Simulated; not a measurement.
# Co2Nb2Sn2, PBEsol: a self-consistent calculation at fixed positions

Program: an electronic-structure code (development build), plane waves with its own PAW datasets. The cell is strained, with displaced atoms. It was generated, and needn't be a real material.

## Input

Lengths are in Å, energies in eV and positions fractional. Keys for the starting density, mixing and convergence are left out.

```yaml
crystal:
  lattice:
    - [-3.022612, 5.938288, 2.978839]
    - [2.943004, -0.029073, 2.957377]
    - [2.985487, 2.98636, -0.071557]
  atoms:
    - { symbol: Co, position: [0.247777, 0.717955, 0.498952] }
    - { symbol: Co, position: [0.753445, 0.256511, 0.475608] }
    - { symbol: Nb, position: [0.999646, 0.014792, 0.024916] }
    - { symbol: Nb, position: [0.503469, 0.496037, 0.996419] }
    - { symbol: Sn, position: [0.130932, 0.3856, 0.243784] }
    - { symbol: Sn, position: [0.625739, 0.849333, 0.294519] }
kpoints:
  mp_grid: { grid: [3, 5, 5], shift: [0.5, 0.5, 0.5] }
magnetization:
  spin_polarized: false
scf:
  occupations: { method: fermi_dirac }
  lower_state_search: "off"
hamiltonian:
  pseudopotentials: { kind: paw }
  xc: pbesol
basis:
  ecutwfc: 420
```

## Result

- Free energy: -31071.6414 eV per cell, -5178.6069 eV per atom (its zero depends on the PAW datasets)
- Energy extrapolated to zero smearing: -31071.5299 eV per cell
- Valence electrons: 88
- k-points at the start of the run: 38
- Spin: not polarised

Electrons near each atom are the smooth valence density's integral over a sphere (radii in Å: Co 1.39, Nb 1.40, Sn 1.40). The spheres may overlap, only waves up to 11 Å⁻¹ are summed, and the values aren't ionic charges.

| Atom | Electrons |
|---|---|
| Co 1 | 16.79 |
| Co 2 | 16.80 |
| Nb 3 | 11.45 |
| Nb 4 | 11.47 |
| Sn 5 | 13.02 |
| Sn 6 | 13.01 |

Long-wave Fourier components of the smooth valence density, as the integral over the cell of the density times exp(-iG·r), in electrons:

| h k l | d, Å | Re | Im |
|---|---|---|---|
| 1 0 0 | 6.917 | 0.28 | -0.01 |
| 1 0 1 | 3.630 | 3.07 | -3.33 |
| 0 1 0 | 3.605 | -4.96 | 0.23 |
| 0 1 1 | 3.567 | 0.39 | -2.74 |
| 0 0 1 | 3.507 | -13.5 | -21.3 |
| 2 0 0 | 3.458 | -12.2 | -18.3 |
| 1 -1 0 | 3.442 | -9.97 | 20.7 |
| 1 1 1 | 3.397 | -9.63 | 11.9 |
| 1 1 0 | 2.997 | 22.1 | 0.89 |
| 2 0 1 | 2.985 | 22.4 | 3.29 |
| 1 -1 -1 | 2.983 | 21.7 | -3.75 |
| 1 0 -1 | 2.790 | -0.17 | -0.21 |
| 2 -1 0 | 2.735 | 1.26 | 1.76 |
| 2 1 1 | 2.707 | -2.34 | -1.67 |

This state isn't known to be the ground state. Spin polarisation was switched off, and a magnetic state may lie much lower.
